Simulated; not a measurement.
# Th2Br8, PBEsol: a self-consistent calculation at fixed positions

Program: an electronic-structure code (development build), plane waves with its own PAW datasets. The cell matches entry 4031208 of the Crystallography Open Database, at 0.977 times its volume per atom.

## Input

Lengths are in Å, energies in eV and positions fractional. Keys for the starting density, mixing and convergence are left out.

```yaml
crystal:
  lattice:
    - [-4.430795, 4.430795, 3.950557]
    - [4.430795, -4.430795, 3.950557]
    - [4.430795, 4.430795, -3.950557]
  atoms:
    - { symbol: Th, position: [0.125, 0.875, 0.25] }
    - { symbol: Th, position: [0.875, 0.125, 0.75] }
    - { symbol: Br, position: [0.357, 0.796, 0.561] }
    - { symbol: Br, position: [0.796, 0.735, 0.439] }
    - { symbol: Br, position: [0.735, 0.796, 0.939] }
    - { symbol: Br, position: [0.796, 0.357, 0.061] }
    - { symbol: Br, position: [0.643, 0.204, 0.439] }
    - { symbol: Br, position: [0.204, 0.643, 0.939] }
    - { symbol: Br, position: [0.265, 0.204, 0.061] }
    - { symbol: Br, position: [0.204, 0.265, 0.561] }
kpoints:
  mp_grid: { grid: [3, 3, 3], shift: [0.0, 0.0, 0.0] }
magnetization:
  spin_polarized: false
scf:
  occupations: { method: fermi_dirac }
  lower_state_search: "off"
hamiltonian:
  pseudopotentials: { kind: paw }
  xc: pbesol
basis:
  ecutwfc: 420
```

## Result

- Free energy: -48021.2241 eV per cell, -4802.1224 eV per atom (its zero depends on the PAW datasets)
- Energy extrapolated to zero smearing: -48021.2241 eV per cell
- Valence electrons: 80
- k-points at the start of the run: 6
- Spin: not polarised

Electrons near each atom are the smooth valence density's integral over a sphere (radii in Å: Th 1.40, Br 1.40). The spheres may overlap, only waves up to 11 Å⁻¹ are summed, and the values aren't ionic charges.

| Atom | Electrons |
|---|---|
| Th 1 | 8.49 |
| Th 2 | 8.49 |
| Br 3 | 6.12 |
| Br 4 | 6.12 |
| Br 5 | 6.12 |
| Br 6 | 6.12 |
| Br 7 | 6.12 |
| Br 8 | 6.12 |
| Br 9 | 6.12 |
| Br 10 | 6.12 |

Long-wave Fourier components of the smooth valence density, as its integral over the cell times exp(-iG·r), in electrons:

| h k l | d, Å | Re | Im |
|---|---|---|---|
| 1 0 -1 | 5.897 | 10.3 | 0.00 |
| 0 1 0 | 5.897 | 10.3 | 0.00 |
| 0 1 -1 | 5.897 | -10.3 | 0.00 |
| 1 0 0 | 5.897 | 10.3 | 0.00 |
| 1 -1 -1 | 4.431 | 18.3 | 0.00 |
| 1 -1 1 | 4.431 | -18.3 | 0.00 |
| 2 -1 -1 | 3.542 | -1.24 | 0.00 |
| 0 1 1 | 3.542 | -1.24 | 0.00 |
| 0 1 -2 | 3.542 | 1.24 | 0.00 |
| 1 0 1 | 3.542 | 1.24 | 0.00 |
| 1 0 -2 | 3.542 | 1.24 | 0.00 |
| 1 -2 0 | 3.542 | 1.24 | 0.00 |
| 1 -2 1 | 3.542 | 1.24 | 0.00 |
| 2 -1 0 | 3.542 | 1.24 | 0.00 |

This state isn't known to be the ground state.
